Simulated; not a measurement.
# Pt3S4Cs2, PBEsol: a self-consistent calculation at fixed positions

Program: an electronic-structure code (development build), plane waves with its own PAW datasets. The cell is strained, with displaced atoms. It was generated, and needn't be a real material.

## Input

Lengths are in Å, energies in eV and positions fractional. Keys for the starting density, mixing and convergence are left out.

```yaml
crystal:
  lattice:
    - [-5.540734, -0.004278, 3.277912]
    - [5.532213, -0.001026, 3.263431]
    - [-0.002224, 6.966015, 3.265027]
  atoms:
    - { symbol: Pt, position: [0.975416, 0.024677, 0.032401] }
    - { symbol: S, position: [0.710522, 0.065166, 0.228121] }
    - { symbol: S, position: [0.277053, 0.977481, 0.735078] }
    - { symbol: S, position: [0.95163, 0.261082, 0.779995] }
    - { symbol: S, position: [0.068483, 0.745433, 0.246364] }
    - { symbol: Pt, position: [0.96521, 0.503008, 0.009949] }
    - { symbol: Pt, position: [0.487291, 0.007456, 0.990543] }
    - { symbol: Cs, position: [0.645381, 0.61871, 0.677936] }
    - { symbol: Cs, position: [0.354062, 0.392757, 0.272049] }
kpoints:
  mp_grid: { grid: [4, 4, 3], shift: [0.5, 0.5, 0.5] }
magnetization:
  spin_polarized: false
scf:
  occupations: { method: cold, width: 0.0753 }
  lower_state_search: "off"
hamiltonian:
  pseudopotentials: { kind: paw }
  xc: pbesol
basis:
  ecutwfc: 420
```

## Result

- Free energy: -51867.0277 eV per cell, -5763.0031 eV per atom (its zero depends on the PAW datasets)
- Energy extrapolated to zero smearing: -51867.0277 eV per cell
- Valence electrons: 96
- k-points at the start of the run: 24
- Spin: not polarised

Electrons near each atom are the smooth valence density's integral over a sphere (radii in Å: Pt 1.40, S 1.32, Cs 1.40). The spheres may overlap, only waves up to 11 Å⁻¹ are summed, and the values aren't ionic charges.

| Atom | Electrons |
|---|---|
| Pt 1 | 17.13 |
| S 2 | 5.49 |
| S 3 | 5.09 |
| S 4 | 5.33 |
| S 5 | 5.23 |
| Pt 6 | 16.80 |
| Pt 7 | 16.86 |
| Cs 8 | 6.68 |
| Cs 9 | 6.68 |

Long-wave Fourier components of the smooth valence density, as the integral over the cell of the density times exp(-iG·r), in electrons:

| h k l | d, Å | Re | Im |
|---|---|---|---|
| 0 0 1 | 6.969 | 45.7 | -3.99 |
| 1 -1 0 | 5.537 | -11.5 | -1.10 |
| 1 0 0 | 5.230 | 13.8 | 3.68 |
| 1 0 1 | 5.224 | 14.6 | 0.10 |
| 0 1 0 | 5.219 | 14.0 | -3.56 |
| 0 1 1 | 5.215 | 16.0 | -5.26 |
| 1 -1 -1 | 4.336 | -20.1 | 2.30 |
| 1 -1 1 | 4.334 | -15.2 | -0.77 |
| 1 0 -1 | 3.588 | 15.1 | 7.08 |
| 0 1 -1 | 3.584 | 14.3 | -3.56 |
| 1 0 2 | 3.583 | 14.6 | -0.03 |
| 0 1 2 | 3.580 | 13.5 | -2.75 |
| 0 0 2 | 3.484 | 16.9 | -7.47 |
| 1 1 1 | 3.271 | 6.36 | -5.06 |

This state isn't known to be the ground state.
